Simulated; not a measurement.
# RbSn, PBE: a self-consistent calculation at fixed positions

Program: an electronic-structure code (development build), plane waves with its own PAW datasets. The cell is a known structure type with other elements put in, at an estimated volume. It was generated, and needn't be a real material.

## Input

Lengths are in Å, energies in eV and positions fractional. Keys for the starting density, mixing and convergence are left out.

```yaml
crystal:
  lattice:
    - [0.0, 3.340197, 3.340197]
    - [3.340197, 0.0, 3.340197]
    - [3.340197, 3.340197, 0.0]
  atoms:
    - { symbol: Rb, position: [0.0, 0.0, 0.0] }
    - { symbol: Sn, position: [0.5, 0.5, 0.5] }
kpoints:
  mp_grid: { grid: [5, 5, 5], shift: [0.0, 0.0, 0.0] }
magnetization:
  spin_polarized: false
scf:
  occupations: { method: fermi_dirac }
  lower_state_search: "off"
hamiltonian:
  pseudopotentials: { kind: paw }
  xc: pbe
basis:
  ecutwfc: 420
```

## Result

- Free energy: -9289.9895 eV per cell, -4644.9947 eV per atom (its zero depends on the PAW datasets)
- Energy extrapolated to zero smearing: -9289.9328 eV per cell
- Valence electrons: 23
- k-points at the start of the run: 10
- Spin: not polarised

Electrons near each atom are the smooth valence density's integral over a sphere (radii in Å: Rb 1.40, Sn 1.40). The spheres may overlap, only waves up to 11 Å⁻¹ are summed, and the values aren't ionic charges.

| Atom | Electrons |
|---|---|
| Rb 1 | 7.54 |
| Sn 2 | 12.13 |

Long-wave Fourier components of the smooth valence density, as its integral over the cell times exp(-iG·r), in electrons:

| h k l | d, Å | Re | Im |
|---|---|---|---|
| 0 1 0 | 3.857 | -4.36 | 0.00 |
| 1 0 0 | 3.857 | -4.36 | 0.00 |
| 1 1 1 | 3.857 | -4.36 | 0.00 |
| 0 0 1 | 3.857 | -4.36 | 0.00 |
| 1 1 0 | 3.340 | 13.5 | 0.00 |
| 0 1 1 | 3.340 | 13.5 | 0.00 |
| 1 0 1 | 3.340 | 13.5 | 0.00 |
| 0 1 -1 | 2.362 | 9.24 | 0.00 |
| 1 0 -1 | 2.362 | 9.24 | 0.00 |
| 1 2 1 | 2.362 | 9.24 | 0.00 |
| 1 -1 0 | 2.362 | 9.24 | 0.00 |
| 2 1 1 | 2.362 | 9.24 | 0.00 |
| 1 1 2 | 2.362 | 9.24 | 0.00 |
| 1 2 0 | 2.014 | -3.37 | 0.00 |

This state isn't known to be the ground state.
